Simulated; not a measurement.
# Si2Ru3Sm, PBE: a self-consistent calculation at fixed positions

Program: an electronic-structure code (development build), plane waves with its own PAW datasets. The cell is a known structure type with other elements put in, then strained and with its atoms displaced. It was generated, and needn't be a real material.

## Input

Lengths are in Å, energies in eV and positions fractional. Keys for the starting density, mixing and convergence are left out.

```yaml
crystal:
  lattice:
    - [5.962199, -0.039447, 0.019587]
    - [-3.015261, 5.171759, 0.049461]
    - [0.010603, 0.037041, 3.18675]
  atoms:
    - { symbol: Si, position: [0.342636, 0.683778, 0.987655] }
    - { symbol: Si, position: [0.699557, 0.369492, 0.978736] }
    - { symbol: Ru, position: [0.509251, 0.021184, 0.528718] }
    - { symbol: Ru, position: [0.51279, 0.489591, 0.517322] }
    - { symbol: Ru, position: [0.995045, 0.490327, 0.531713] }
    - { symbol: Sm, position: [0.024436, 0.013228, 0.000465] }
kpoints:
  mp_grid: { grid: [4, 4, 6], shift: [0.0, 0.5, 0.5] }
magnetization:
  spin_polarized: false
scf:
  occupations: { method: fermi_dirac }
  lower_state_search: "off"
hamiltonian:
  pseudopotentials: { kind: paw }
  xc: pbe
basis:
  ecutwfc: 420
```

## Result

- Free energy: -27150.1765 eV per cell, -4525.0294 eV per atom (its zero depends on the PAW datasets)
- Energy extrapolated to zero smearing: -27149.7771 eV per cell
- Valence electrons: 72
- k-points at the start of the run: 48
- Spin: not polarised

Electrons near each atom are the smooth valence density's integral over a sphere (radii in Å: Si 1.40, Ru 1.40, Sm 1.40). The spheres may overlap, only waves up to 11 Å⁻¹ are summed, and the values aren't ionic charges.

| Atom | Electrons |
|---|---|
| Si 1 | 4.10 |
| Si 2 | 4.93 |
| Ru 3 | 15.44 |
| Ru 4 | 15.49 |
| Ru 5 | 15.65 |
| Sm 6 | 13.67 |

Long-wave Fourier components of the smooth valence density, as its integral over the cell times exp(-iG·r), in electrons:

| h k l | d, Å | Re | Im |
|---|---|---|---|
| 1 -1 0 | 5.190 | -3.64 | -3.58 |
| 0 1 0 | 5.151 | -3.76 | -4.04 |
| 1 0 0 | 5.130 | -3.15 | 0.67 |
| 0 0 1 | 3.186 | -18.5 | 5.35 |
| 1 -2 0 | 2.993 | 1.31 | -0.23 |
| 2 -1 0 | 2.981 | 0.93 | 0.19 |
| 1 1 0 | 2.958 | 0.74 | -1.88 |
| 0 1 1 | 2.738 | 16.2 | 0.43 |
| 1 0 1 | 2.728 | 15.5 | -3.49 |
| 1 -1 -1 | 2.722 | 15.3 | 3.64 |
| 1 -1 1 | 2.708 | 15.8 | -1.45 |
| 1 0 -1 | 2.686 | 15.8 | -1.65 |
| 0 1 -1 | 2.682 | 15.1 | 2.97 |
| 2 -2 0 | 2.595 | 31.1 | -2.73 |

This state isn't known to be the ground state.
